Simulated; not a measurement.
# Zr2W4, PBE +U with spin-orbit coupling: a self-consistent calculation at fixed positions

Program: an electronic-structure code (development build), plane waves with its own PAW datasets. The cell matches entry 1539740 of the Crystallography Open Database, at 1.018 times its volume per atom.

## Input

Lengths are in Å, energies in eV and positions fractional. Keys for the starting density, mixing and convergence are left out.

```yaml
crystal:
  lattice:
    - [0.0, 3.829743, 3.829743]
    - [3.829743, 0.0, 3.829743]
    - [3.829743, 3.829743, 0.0]
  atoms:
    - { symbol: Zr, position: [0.0, 0.0, 0.0] }
    - { symbol: Zr, position: [0.25, 0.25, 0.25] }
    - { symbol: W, position: [0.625, 0.625, 0.625], spin: 1, spin_axis: [0.70711, 0.70711, 0.0] }
    - { symbol: W, position: [0.125, 0.625, 0.625], spin: 1, spin_axis: [0.70711, 0.70711, 0.0] }
    - { symbol: W, position: [0.625, 0.625, 0.125], spin: 1, spin_axis: [0.70711, 0.70711, 0.0] }
    - { symbol: W, position: [0.625, 0.125, 0.625], spin: 1, spin_axis: [0.70711, 0.70711, 0.0] }
kpoints:
  mp_grid: { grid: [4, 4, 4], shift: [0.0, 0.0, 0.0] }
magnetization:
  noncollinear: true
  spin_orbit: true
scf:
  occupations: { method: fermi_dirac }
hamiltonian:
  pseudopotentials: { kind: paw_fr }
  xc: pbe
  hubbard:
    projectors: all-electron-ortho-atomic
    sites: [{ species: W, l: d, u_eff: 1.0 }]
basis:
  ecutwfc: 420
```

## Result

- Free energy: -50003.3077 eV per cell, -8333.8846 eV per atom (its zero depends on the PAW datasets)
- Energy extrapolated to zero smearing: -50003.2770 eV per cell
- Valence electrons: 80
- k-points at the start of the run: 18
- Spin: spinor wavefunctions, with every site's spin moment under 0.01 μB

Electrons near each atom are the smooth valence density's integral over a sphere (radii in Å: Zr 1.40, W 1.40). The spheres may overlap, only waves up to 11 Å⁻¹ are summed, and the values aren't ionic charges.

| Atom | Electrons |
|---|---|
| Zr 1 | 9.96 |
| Zr 2 | 9.96 |
| W 3 | 12.61 |
| W 4 | 12.61 |
| W 5 | 12.61 |
| W 6 | 12.61 |

Eigenvalues of the Hubbard occupation matrices (spin and orbital together):

- W 3 5d: 0.45 0.45 0.46 0.46 0.46 0.46 0.58 0.58 0.58 0.58
- W 4 5d: 0.45 0.45 0.46 0.46 0.46 0.46 0.58 0.58 0.58 0.58
- W 5 5d: 0.45 0.45 0.46 0.46 0.46 0.46 0.58 0.58 0.58 0.58
- W 6 5d: 0.45 0.45 0.46 0.46 0.46 0.46 0.58 0.58 0.58 0.58

Long-wave Fourier components of the smooth valence density, as its integral over the cell times exp(-iG·r), in electrons:

| h k l | d, Å | Re | Im |
|---|---|---|---|
| 0 0 1 | 4.422 | -6.06 | 6.06 |
| 0 1 0 | 4.422 | -6.06 | 6.06 |
| 1 0 0 | 4.422 | -6.06 | 6.06 |
| 1 1 1 | 4.422 | -6.06 | -6.06 |
| 0 1 -1 | 2.708 | 10.3 | 0.00 |
| 1 0 -1 | 2.708 | 10.3 | 0.00 |
| 1 1 2 | 2.708 | 10.3 | 0.00 |
| 1 2 1 | 2.708 | 10.3 | 0.00 |
| 1 -1 0 | 2.708 | 10.3 | 0.00 |
| 2 1 1 | 2.708 | 10.3 | 0.00 |
| 0 1 2 | 2.309 | 11.2 | 11.2 |
| 0 2 1 | 2.309 | 11.2 | 11.2 |
| 1 0 2 | 2.309 | 11.2 | 11.2 |
| 1 1 -1 | 2.309 | 11.2 | -11.2 |

This state isn't known to be the ground state.
